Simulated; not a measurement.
# Cr2Ni2O6, LDA with on-site exact exchange: a self-consistent calculation at fixed positions

Program: an electronic-structure code (development build), plane waves with its own PAW datasets. The cell is a known structure type with other elements put in, at an estimated volume. It was generated, and needn't be a real material.

## Input

Lengths are in Å, energies in eV and positions fractional. Keys for the starting density, mixing and convergence are left out.

```yaml
crystal:
  lattice:
    - [2.2875078, -1.5940082, -4.08191005]
    - [0.0, 2.78810059, -4.08191005]
    - [3.05358756, 1.5940082, 4.08191005]
  atoms:
    - { symbol: Cr, position: [0.353, 0.353, 0.059], spin: 3.0 }
    - { symbol: Cr, position: [0.647, 0.647, 0.941], spin: 3.0 }
    - { symbol: Ni, position: [0.142, 0.142, 0.426], spin: 2.0 }
    - { symbol: Ni, position: [0.858, 0.858, 0.574], spin: 2.0 }
    - { symbol: O, position: [0.555, 0.945, 0.75] }
    - { symbol: O, position: [0.25, 0.555, 0.75] }
    - { symbol: O, position: [0.945, 0.25, 0.75] }
    - { symbol: O, position: [0.445, 0.055, 0.25] }
    - { symbol: O, position: [0.75, 0.445, 0.25] }
    - { symbol: O, position: [0.055, 0.75, 0.25] }
kpoints:
  mp_grid: { grid: [5, 5, 4], shift: [0.0, 0.0, 0.0] }
magnetization:
  spin_polarized: true
scf:
  occupations: { method: fermi_dirac }
hamiltonian:
  pseudopotentials: { kind: paw }
  xc: lda
  hubbard:
    projectors: all-electron-ortho-atomic
    sites: [{ species: Cr, l: d, exx: { coeff: 0.19 } }]
basis:
  ecutwfc: 420
```

## Result

- Free energy: -21516.2496 eV per cell, -2151.6250 eV per atom (its zero depends on the PAW datasets)
- Energy extrapolated to zero smearing: -21516.1651 eV per cell
- Valence electrons: 100
- k-points at the start of the run: 51 (the crystal's symmetry wasn't imposed)
- Spin: collinear
- Total spin moment of the cell: about 2.0 μB

Electrons near each atom are the smooth valence density's integral over a sphere (radii in Å: Cr 1.40, Ni 1.38, O 0.95). The spheres may overlap, only waves up to 11 Å⁻¹ are summed, and the values aren't ionic charges. The spin moments are the program's own, from other spheres that don't overlap.

| Atom | Electrons | Spin moment, μB |
|---|---|---|
| Cr 1 | 14.11 | 2.13 |
| Cr 2 | 14.12 | -2.10 |
| Ni 3 | 18.25 | 0.72 |
| Ni 4 | 18.24 | 0.80 |
| O 5 | 5.68 | 0.09 |
| O 6 | 5.68 | 0.09 |
| O 7 | 5.68 | 0.09 |
| O 8 | 5.68 | 0.03 |
| O 9 | 5.68 | 0.03 |
| O 10 | 5.68 | 0.03 |

Long-wave Fourier components of the smooth valence density, as the integral over the cell of the density times exp(-iG·r), in electrons:

| h k l | d, Å | Re | Im |
|---|---|---|---|
| 0 0 1 | 4.515 | -6.73 | 0.01 |
| 1 0 0 | 4.082 | 5.89 | 0.01 |
| 0 1 0 | 4.082 | 5.89 | 0.01 |
| 1 1 -1 | 4.082 | 5.89 | -0.01 |
| 1 0 -1 | 3.619 | -14.9 | 0.01 |
| 0 1 -1 | 3.619 | -14.9 | 0.01 |
| 1 1 0 | 3.619 | -14.9 | -0.01 |
| 1 0 1 | 2.656 | -34.8 | 0.01 |
| 0 1 1 | 2.656 | -34.8 | 0.01 |
| 1 1 -2 | 2.656 | -34.8 | -0.01 |
| 1 -1 0 | 2.472 | 29.3 | 0.00 |
| 2 1 -1 | 2.472 | 29.3 | 0.00 |
| 1 2 -1 | 2.472 | 29.3 | 0.00 |
| 1 1 1 | 2.289 | -4.35 | -0.01 |

This state isn't known to be the ground state.
